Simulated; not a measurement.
# Zn2Tl2Se4, a composed functional: a self-consistent calculation at fixed positions

Program: an electronic-structure code (development build), plane waves with its own PAW datasets. The cell is a known structure type with other elements put in, at an estimated volume. It was generated, and needn't be a real material.

## Input

Lengths are in Å, energies in eV and positions fractional. Keys for the starting density, mixing and convergence are left out.

```yaml
crystal:
  lattice:
    - [-3.938196, 3.938196, 3.339298]
    - [3.938196, -3.938196, 3.339298]
    - [3.938196, 3.938196, -3.339298]
  atoms:
    - { symbol: Zn, position: [0.75, 0.25, 0.5] }
    - { symbol: Zn, position: [0.25, 0.75, 0.5] }
    - { symbol: Tl, position: [0.25, 0.25, 0.0] }
    - { symbol: Tl, position: [0.75, 0.75, 0.0] }
    - { symbol: Se, position: [0.6714, 0.1714, 0.8428] }
    - { symbol: Se, position: [0.1714, 0.3286, 0.5] }
    - { symbol: Se, position: [0.3286, 0.8286, 0.1572] }
    - { symbol: Se, position: [0.8286, 0.6714, 0.5] }
kpoints:
  mp_grid: { grid: [2, 2, 2], shift: [0, 0, 0] }
magnetization:
  spin_polarized: false
scf:
  occupations: { method: fermi_dirac, width: 0.039 }
hamiltonian:
  pseudopotentials: { kind: paw }
  xc: { preset: r2scan0, exx: 0.227 }
basis:
  ecutwfc: 500
```

## Result

The hybrid ran on the mesh above. Its free energy and density were then corrected to a 4×4×3 mesh, by adding the change that an r2SCAN run showed between the two meshes.

- Free energy: -51473.5060 eV per cell, -6434.1883 eV per atom (its zero depends on the PAW datasets)
- Valence electrons: 114
- k-points at the start of the run: 4
- Spin: not polarised

Electrons near each atom are the smooth valence density's integral over a sphere (radii in Å: Zn 1.40, Tl 1.40, Se 1.40). The spheres may overlap, only waves up to 11 Å⁻¹ are summed, and the values aren't ionic charges.

| Atom | Electrons |
|---|---|
| Zn 1 | 11.15 |
| Zn 2 | 11.15 |
| Tl 3 | 11.06 |
| Tl 4 | 11.06 |
| Se 5 | 14.95 |
| Se 6 | 14.95 |
| Se 7 | 14.95 |
| Se 8 | 14.95 |

Long-wave Fourier components of the smooth valence density, as its integral over the cell times exp(-iG·r), in electrons:

| h k l | d, Å | Re | Im |
|---|---|---|---|
| 1 -1 0 | 5.569 | -12.9 | 0.00 |
| 0 0 1 | 5.569 | -12.9 | 0.00 |
| 1 -1 -1 | 3.938 | 8.60 | 0.00 |
| 1 -1 1 | 3.938 | 8.60 | 0.00 |
| 1 1 -1 | 3.339 | 13.4 | 0.00 |
| 0 1 1 | 3.116 | 32.8 | 0.00 |
| 0 1 -2 | 3.116 | -32.8 | 0.00 |
| 1 0 1 | 3.116 | -32.8 | 0.00 |
| 1 0 -2 | 3.116 | 32.8 | 0.00 |
| 1 -2 0 | 3.116 | -32.8 | 0.00 |
| 1 -2 1 | 3.116 | 32.8 | 0.00 |
| 2 -1 0 | 3.116 | 32.8 | 0.00 |
| 2 -1 -1 | 3.116 | -32.8 | 0.00 |
| 0 2 -1 | 2.864 | -6.21 | 0.00 |

This state isn't known to be the ground state.
